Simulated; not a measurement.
# Tl2Cl2Ca2Ni2Ge2H2, a composed functional: a self-consistent calculation at fixed positions

Program: an electronic-structure code (development build), plane waves with its own PAW datasets. The cell is a stack of two films. It was generated, and needn't be a real material.

## Input

Lengths are in Å, energies in eV and positions fractional. Keys for the starting density, mixing and convergence are left out.

```yaml
crystal:
  lattice:
    - [3.90683, 0.007431, -0.01258]
    - [-0.007431, -3.849392, -0.00957]
    - [-0.051656, 0.039296, 16.069755]
  atoms:
    - { symbol: Tl, position: [0.658548, 0.081136, 0.058913] }
    - { symbol: Tl, position: [0.665267, 0.103969, 0.288543] }
    - { symbol: Cl, position: [0.187512, 0.62674, 0.16756] }
    - { symbol: Cl, position: [0.191247, 0.618235, 0.402408] }
    - { symbol: Ca, position: [0.999624, 0.858438, 0.530209] }
    - { symbol: Ca, position: [0.5237, 0.332449, 0.880232] }
    - { symbol: Ni, position: [0.026711, 0.365279, 0.705098] }
    - { symbol: Ni, position: [0.505057, 0.898618, 0.69453] }
    - { symbol: Ge, position: [0.976494, 0.877549, 0.78074] }
    - { symbol: Ge, position: [0.528917, 0.369817, 0.627688] }
    - { symbol: H, position: [0.027994, 0.39114, 0.955021] }
    - { symbol: H, position: [0.501195, 0.885738, 0.952735] }
kpoints:
  mp_grid: { grid: [5, 5, 2], shift: [0.5, 0.5, 0.5] }
magnetization:
  spin_polarized: false
scf:
  occupations: { method: gaussian, width: 0.0315 }
  lower_state_search: "off"
hamiltonian:
  pseudopotentials: { kind: paw }
  xc: { exchange: r2scan, correlation: pbe }
basis:
  ecutwfc: 500
```

## Result

- Free energy: -49056.9199 eV per cell, -4088.0767 eV per atom (its zero depends on the PAW datasets)
- Energy extrapolated to zero smearing: -49056.9192 eV per cell
- Valence electrons: 126
- k-points at the start of the run: 25
- Spin: not polarised

Electrons near each atom are the smooth valence density's integral over a sphere (radii in Å: Tl 1.40, Cl 1.28, Ca 1.40, Ni 1.38, Ge 1.40, H 0.66). The spheres may overlap, only waves up to 11 Å⁻¹ are summed, and the values aren't ionic charges.

| Atom | Electrons |
|---|---|
| Tl 1 | 11.22 |
| Tl 2 | 11.11 |
| Cl 3 | 6.20 |
| Cl 4 | 6.30 |
| Ca 5 | 8.48 |
| Ca 6 | 8.45 |
| Ni 7 | 17.98 |
| Ni 8 | 18.07 |
| Ge 9 | 13.23 |
| Ge 10 | 13.50 |
| H 11 | 0.62 |
| H 12 | 0.68 |

Long-wave Fourier components of the smooth valence density, as its integral over the cell times exp(-iG·r), in electrons:

| h k l | d, Å | Re | Im |
|---|---|---|---|
| 0 0 1 | 16.069 | -11.9 | 39.6 |
| 0 0 2 | 8.035 | -32.7 | -23.8 |
| 0 0 3 | 5.356 | 25.6 | -16.0 |
| 0 0 4 | 4.017 | 4.40 | 10.9 |
| 1 0 0 | 3.907 | -5.67 | 8.41 |
| 0 1 0 | 3.849 | 10.9 | -6.29 |
| 1 0 -1 | 3.802 | -6.25 | 3.31 |
| 1 0 1 | 3.791 | -2.62 | 9.46 |
| 0 1 -1 | 3.748 | 3.54 | -3.96 |
| 0 1 1 | 3.739 | 7.13 | -7.47 |
| 1 0 -2 | 3.522 | -5.96 | -8.87 |
| 1 0 2 | 3.505 | -3.58 | 8.17 |
| 0 1 -2 | 3.478 | -0.21 | 0.14 |
| 0 1 2 | 3.465 | -8.17 | 2.03 |

This state isn't known to be the ground state.
